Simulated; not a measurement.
# O8W2Cu2, LDA with spin-orbit coupling: a self-consistent calculation at fixed positions

Program: an electronic-structure code (development build), plane waves with its own PAW datasets. The cell is a known structure type with other elements put in, at an estimated volume. It was generated, and needn't be a real material.

## Input

Lengths are in Å, energies in eV and positions fractional. Keys for the starting density, mixing and convergence are left out.

```yaml
crystal:
  lattice:
    - [4.753211, 0.0, 0.0]
    - [-0.217781, 4.884228, 0.0]
    - [-0.922122, 0.065077, 5.811198]
  atoms:
    - { symbol: O, position: [0.7872, 0.5738, 0.3783] }
    - { symbol: O, position: [0.2128, 0.4262, 0.6217] }
    - { symbol: W, position: [0.03598, 0.25649, 0.32487] }
    - { symbol: W, position: [0.96402, 0.74351, 0.67513] }
    - { symbol: O, position: [0.2202, 0.953, 0.4055] }
    - { symbol: O, position: [0.7798, 0.047, 0.5945] }
    - { symbol: Cu, position: [0.48962, 0.24404, 0.84441] }
    - { symbol: Cu, position: [0.51038, 0.75596, 0.15559] }
    - { symbol: O, position: [0.2496, 0.4282, 0.1465] }
    - { symbol: O, position: [0.7504, 0.5718, 0.8535] }
    - { symbol: O, position: [0.7348, 0.1009, 0.1212] }
    - { symbol: O, position: [0.2652, 0.8991, 0.8788] }
kpoints:
  mp_grid: { grid: [4, 4, 3], shift: [0.0, 0.0, 0.0] }
magnetization:
  noncollinear: true
  spin_orbit: true
scf:
  occupations: { method: gaussian, width: 0.0144 }
hamiltonian:
  pseudopotentials: { kind: paw_fr }
  xc: lda
basis:
  ecutwfc: 420
```

## Result

- Free energy: -37859.9162 eV per cell, -3154.9930 eV per atom (its zero depends on the PAW datasets)
- Energy extrapolated to zero smearing: -37859.9157 eV per cell
- Valence electrons: 114
- k-points at the start of the run: 26
- Spin: spinor wavefunctions, with every site's spin moment under 0.01 μB

Electrons near each atom are the smooth valence density's integral over a sphere (radii in Å: O 0.95, W 1.40, Cu 1.40). The spheres may overlap, only waves up to 11 Å⁻¹ are summed, and the values aren't ionic charges.

| Atom | Electrons |
|---|---|
| O 1 | 5.73 |
| O 2 | 5.73 |
| W 3 | 13.80 |
| W 4 | 13.80 |
| O 5 | 5.73 |
| O 6 | 5.73 |
| Cu 7 | 18.89 |
| Cu 8 | 18.89 |
| O 9 | 5.76 |
| O 10 | 5.76 |
| O 11 | 5.72 |
| O 12 | 5.72 |

Long-wave Fourier components of the smooth valence density, as its integral over the cell times exp(-iG·r), in electrons:

| h k l | d, Å | Re | Im |
|---|---|---|---|
| 0 0 1 | 5.811 | 6.72 | 0.00 |
| 0 1 0 | 4.884 | 0.10 | 0.00 |
| 1 0 0 | 4.690 | -10.0 | 0.00 |
| 1 0 -1 | 3.965 | -28.0 | 0.00 |
| 0 1 1 | 3.760 | 7.49 | 0.00 |
| 0 1 -1 | 3.718 | -7.73 | 0.00 |
| 1 -1 0 | 3.457 | 2.84 | 0.00 |
| 1 0 1 | 3.400 | -29.1 | 0.00 |
| 1 1 0 | 3.314 | -8.24 | 0.00 |
| 1 -1 -1 | 3.146 | -40.9 | 0.00 |
| 1 1 -1 | 3.015 | 35.4 | 0.00 |
| 0 0 2 | 2.906 | -17.1 | 0.00 |
| 1 -1 1 | 2.822 | 31.7 | 0.00 |
| 1 1 1 | 2.759 | -30.2 | 0.00 |

A later search on this cell and these settings reached a state 11 meV per atom lower, so the state above isn't the ground state.
